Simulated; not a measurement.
# Li3YBi2, r2SCAN: a self-consistent calculation at fixed positions

Program: an electronic-structure code (development build), plane waves with its own PAW datasets. The cell is a known structure type with other elements put in, at an estimated volume. It was generated, and needn't be a real material.

## Input

Lengths are in Å, energies in eV and positions fractional. Keys for the starting density, mixing and convergence are left out.

```yaml
crystal:
  lattice:
    - [2.316152, 4.011691, 0.0]
    - [-2.316152, 4.011691, 0.0]
    - [0.0, 0.0, 7.378522]
  atoms:
    - { symbol: Li, position: [0.3333, 0.3334, 0.641] }
    - { symbol: Li, position: [0.6667, 0.6666, 0.359] }
    - { symbol: Li, position: [0.0, 0.0, 0.5] }
    - { symbol: "Y", position: [0.0, 0.0, 0.0] }
    - { symbol: Bi, position: [0.3333, 0.3334, 0.25062] }
    - { symbol: Bi, position: [0.6667, 0.6666, 0.74938] }
kpoints:
  mp_grid: { grid: [5, 5, 3], shift: [0.0, 0.0, 0.5] }
magnetization:
  spin_polarized: false
scf:
  occupations: { method: methfessel_paxton, width: 0.2838 }
  lower_state_search: "off"
hamiltonian:
  pseudopotentials: { kind: paw }
  xc: r2scan
basis:
  ecutwfc: 500
```

## Result

- Free energy: -29302.0859 eV per cell, -4883.6810 eV per atom (its zero depends on the PAW datasets)
- Energy extrapolated to zero smearing: -29302.0881 eV per cell
- Valence electrons: 50
- k-points at the start of the run: 24
- Spin: not polarised

Electrons near each atom are the smooth valence density's integral over a sphere (radii in Å: Li 1.40, Y 1.40, Bi 1.40). The spheres may overlap, only waves up to 11 Å⁻¹ are summed, and the values aren't ionic charges.

| Atom | Electrons |
|---|---|
| Li 1 | 2.75 |
| Li 2 | 2.75 |
| Li 3 | 2.49 |
| Y 4 | 8.70 |
| Bi 5 | 13.07 |
| Bi 6 | 13.07 |

Long-wave Fourier components of the smooth valence density, as its integral over the cell times exp(-iG·r), in electrons:

| h k l | d, Å | Re | Im |
|---|---|---|---|
| 0 0 1 | 7.378 | 3.24 | 0.00 |
| 0 1 0 | 4.012 | -3.60 | 0.00 |
| 1 1 0 | 4.012 | -3.59 | 0.00 |
| 1 0 0 | 4.012 | -3.59 | 0.00 |
| 0 0 2 | 3.689 | -11.9 | 0.00 |
| 0 1 1 | 3.524 | -8.04 | 0.00 |
| 0 1 -1 | 3.524 | 18.9 | 0.00 |
| 1 1 1 | 3.524 | 18.9 | 0.00 |
| 1 1 -1 | 3.524 | -8.04 | 0.00 |
| 1 0 1 | 3.524 | -8.04 | 0.00 |
| 1 0 -1 | 3.524 | 18.9 | 0.00 |
| 0 1 2 | 2.716 | 10.8 | 0.00 |
| 0 1 -2 | 2.716 | 16.5 | 0.00 |
| 1 0 2 | 2.716 | 10.8 | 0.00 |

This state isn't known to be the ground state.
